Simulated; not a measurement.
# Ga4Pt4Ca4, r2SCAN: a self-consistent calculation at fixed positions

Program: an electronic-structure code (development build), plane waves with its own PAW datasets. The cell is a known structure type with other elements put in, at an estimated volume. It was generated, and needn't be a real material.

## Input

Lengths are in Å, energies in eV and positions fractional. Keys for the starting density, mixing and convergence are left out.

```yaml
crystal:
  lattice:
    - [7.252149, 0.0, 0.0]
    - [0.0, 4.523381, 0.0]
    - [0.0, 0.0, 7.7013]
  atoms:
    - { symbol: Ga, position: [0.1807, 0.25, 0.0792] }
    - { symbol: Ga, position: [0.3193, 0.75, 0.5792] }
    - { symbol: Ga, position: [0.6807, 0.25, 0.4208] }
    - { symbol: Ga, position: [0.8193, 0.75, 0.9208] }
    - { symbol: Pt, position: [0.2947, 0.25, 0.4063] }
    - { symbol: Pt, position: [0.2053, 0.75, 0.9063] }
    - { symbol: Pt, position: [0.7947, 0.25, 0.0937] }
    - { symbol: Pt, position: [0.7053, 0.75, 0.5937] }
    - { symbol: Ca, position: [0.0062, 0.25, 0.6994] }
    - { symbol: Ca, position: [0.4938, 0.75, 0.1994] }
    - { symbol: Ca, position: [0.5062, 0.25, 0.8006] }
    - { symbol: Ca, position: [0.9938, 0.75, 0.3006] }
kpoints:
  mp_grid: { grid: [3, 4, 3], shift: [0.5, 0.5, 0.0] }
magnetization:
  spin_polarized: false
scf:
  occupations: { method: gaussian, width: 0.0282 }
  lower_state_search: "off"
hamiltonian:
  pseudopotentials: { kind: paw }
  xc: r2scan
basis:
  ecutwfc: 500
```

## Result

- Free energy: -72606.5087 eV per cell, -6050.5424 eV per atom (its zero depends on the PAW datasets)
- Energy extrapolated to zero smearing: -72606.5086 eV per cell
- Valence electrons: 164
- k-points at the start of the run: 8
- Spin: not polarised

Electrons near each atom are the smooth valence density's integral over a sphere (radii in Å: Ga 1.40, Pt 1.40, Ca 1.40). The spheres may overlap, only waves up to 11 Å⁻¹ are summed, and the values aren't ionic charges.

| Atom | Electrons |
|---|---|
| Ga 1 | 12.06 |
| Ga 2 | 12.06 |
| Ga 3 | 12.06 |
| Ga 4 | 12.06 |
| Pt 5 | 17.02 |
| Pt 6 | 17.02 |
| Pt 7 | 17.02 |
| Pt 8 | 17.02 |
| Ca 9 | 8.46 |
| Ca 10 | 8.46 |
| Ca 11 | 8.46 |
| Ca 12 | 8.46 |

Long-wave Fourier components of the smooth valence density, as its integral over the cell times exp(-iG·r), in electrons:

| h k l | d, Å | Re | Im |
|---|---|---|---|
| 1 0 1 | 5.280 | 21.0 | 0.00 |
| 1 0 -1 | 5.280 | 21.0 | 0.00 |
| 0 1 1 | 3.900 | -23.5 | 0.00 |
| 0 1 -1 | 3.900 | 23.5 | 0.00 |
| 0 0 2 | 3.851 | 20.8 | 0.00 |
| 2 0 0 | 3.626 | -43.2 | 0.00 |
| 1 1 1 | 3.435 | 8.38 | 0.00 |
| 1 1 -1 | 3.435 | 8.38 | 0.00 |
| 1 -1 1 | 3.435 | -8.38 | 0.00 |
| 1 -1 -1 | 3.435 | -8.38 | 0.00 |
| 1 0 2 | 3.401 | 13.1 | 0.00 |
| 1 0 -2 | 3.401 | -13.1 | 0.00 |
| 2 0 1 | 3.281 | 1.81 | 0.00 |
| 2 0 -1 | 3.281 | -1.81 | 0.00 |

This state isn't known to be the ground state.
